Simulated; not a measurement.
# F12Tl2Ti2, PBE +U: a self-consistent calculation at fixed positions

Program: an electronic-structure code (development build), plane waves with its own PAW datasets. The cell is a known structure type with other elements put in, at an estimated volume. It was generated, and needn't be a real material.

## Input

Lengths are in Å, energies in eV and positions fractional. Keys for the starting density, mixing and convergence are left out.

```yaml
crystal:
  lattice:
    - [2.63742118, 4.53952542, 0.0]
    - [7.62455784, -4.53952542, 0.0]
    - [0.06784487, -2.7072273, 4.84787723]
  symmetry: { detect: false, time_reversal: true }
  atoms:
    - { symbol: F, position: [0.05225, 0.19855, 0.7367] }
    - { symbol: F, position: [0.55225, 0.69855, 0.7367] }
    - { symbol: F, position: [0.44775, 0.30145, 0.2633] }
    - { symbol: F, position: [0.94775, 0.80145, 0.2633] }
    - { symbol: F, position: [0.00785, 0.56795, 0.7232] }
    - { symbol: F, position: [0.50785, 0.06795, 0.7232] }
    - { symbol: F, position: [0.49215, 0.93205, 0.2768] }
    - { symbol: F, position: [0.99215, 0.43205, 0.2768] }
    - { symbol: F, position: [0.49435, 0.37005, 0.7376] }
    - { symbol: F, position: [0.99435, 0.87005, 0.7376] }
    - { symbol: F, position: [0.00565, 0.12995, 0.2624] }
    - { symbol: F, position: [0.50565, 0.62995, 0.2624] }
    - { symbol: Tl, position: [0.0, 0.0, 0.0] }
    - { symbol: Tl, position: [0.5, 0.5, 0.0] }
    - { symbol: Ti, position: [0.25, 0.25, 0.5], spin: 1.0 }
    - { symbol: Ti, position: [0.75, 0.75, 0.5], spin: 1.0 }
kpoints:
  mp_grid: { grid: [4, 2, 4], shift: [0.0, 0.5, 0.5] }
magnetization:
  spin_polarized: true
scf:
  occupations: { method: gaussian, width: 0.0248 }
  lower_state_search: standard
hamiltonian:
  pseudopotentials: { kind: paw }
  xc: pbe
  hubbard:
    projectors: all-electron-ortho-atomic
    sites: [{ species: Ti, l: d, u_eff: 1.75 }]
    double_counting: amf
basis:
  ecutwfc: 420
```

## Result

- Free energy: -37595.4632 eV per cell, -2349.7165 eV per atom (its zero depends on the PAW datasets)
- Energy extrapolated to zero smearing: -37595.4627 eV per cell
- Valence electrons: 134
- k-points at the start of the run: 16
- Spin: collinear
- Total spin moment of the cell: about 0.0 μB

Electrons near each atom are the smooth valence density's integral over a sphere (radii in Å: F 0.96, Tl 1.40, Ti 1.40). The spheres may overlap, only waves up to 11 Å⁻¹ are summed, and the values aren't ionic charges. The spin moments are the program's own, from other spheres that don't overlap.

| Atom | Electrons | Spin moment, μB |
|---|---|---|
| F 1 | 6.74 | 0.01 |
| F 2 | 6.74 | -0.01 |
| F 3 | 6.74 | 0.01 |
| F 4 | 6.74 | -0.01 |
| F 5 | 6.71 | 0.00 |
| F 6 | 6.71 | 0.00 |
| F 7 | 6.71 | 0.00 |
| F 8 | 6.71 | 0.00 |
| F 9 | 6.74 | -0.01 |
| F 10 | 6.74 | 0.01 |
| F 11 | 6.74 | -0.01 |
| F 12 | 6.74 | 0.01 |
| Tl 13 | 11.41 | 0.00 |
| Tl 14 | 11.41 | 0.00 |
| Ti 15 | 11.84 | 0.43 |
| Ti 16 | 11.84 | -0.43 |

Long-wave Fourier components of the smooth valence density, as its integral over the cell times exp(-iG·r), in electrons:

| h k l | d, Å | Re | Im |
|---|---|---|---|
| 0 0 1 | 4.848 | -7.82 | 0.00 |
| 1 1 0 | 4.356 | -5.49 | 0.00 |
| 0 2 0 | 4.258 | -4.65 | 0.00 |
| 1 -1 -1 | 4.246 | -5.15 | 0.00 |
| 1 -1 0 | 3.963 | 43.5 | 0.00 |
| 0 2 1 | 3.766 | 40.5 | 0.00 |
| 1 1 -1 | 3.734 | 40.2 | 0.00 |
| 1 1 1 | 2.901 | 24.9 | 0.00 |
| 0 2 -1 | 2.829 | 18.4 | 0.00 |
| 1 -1 -2 | 2.749 | 19.2 | 0.00 |
| 2 0 -1 | 2.619 | 5.66 | 0.00 |
| 1 -3 -1 | 2.586 | -8.86 | 0.00 |
| 1 3 0 | 2.564 | -8.15 | 0.00 |
| 1 -1 1 | 2.524 | 5.27 | 0.00 |

This state isn't known to be the ground state.
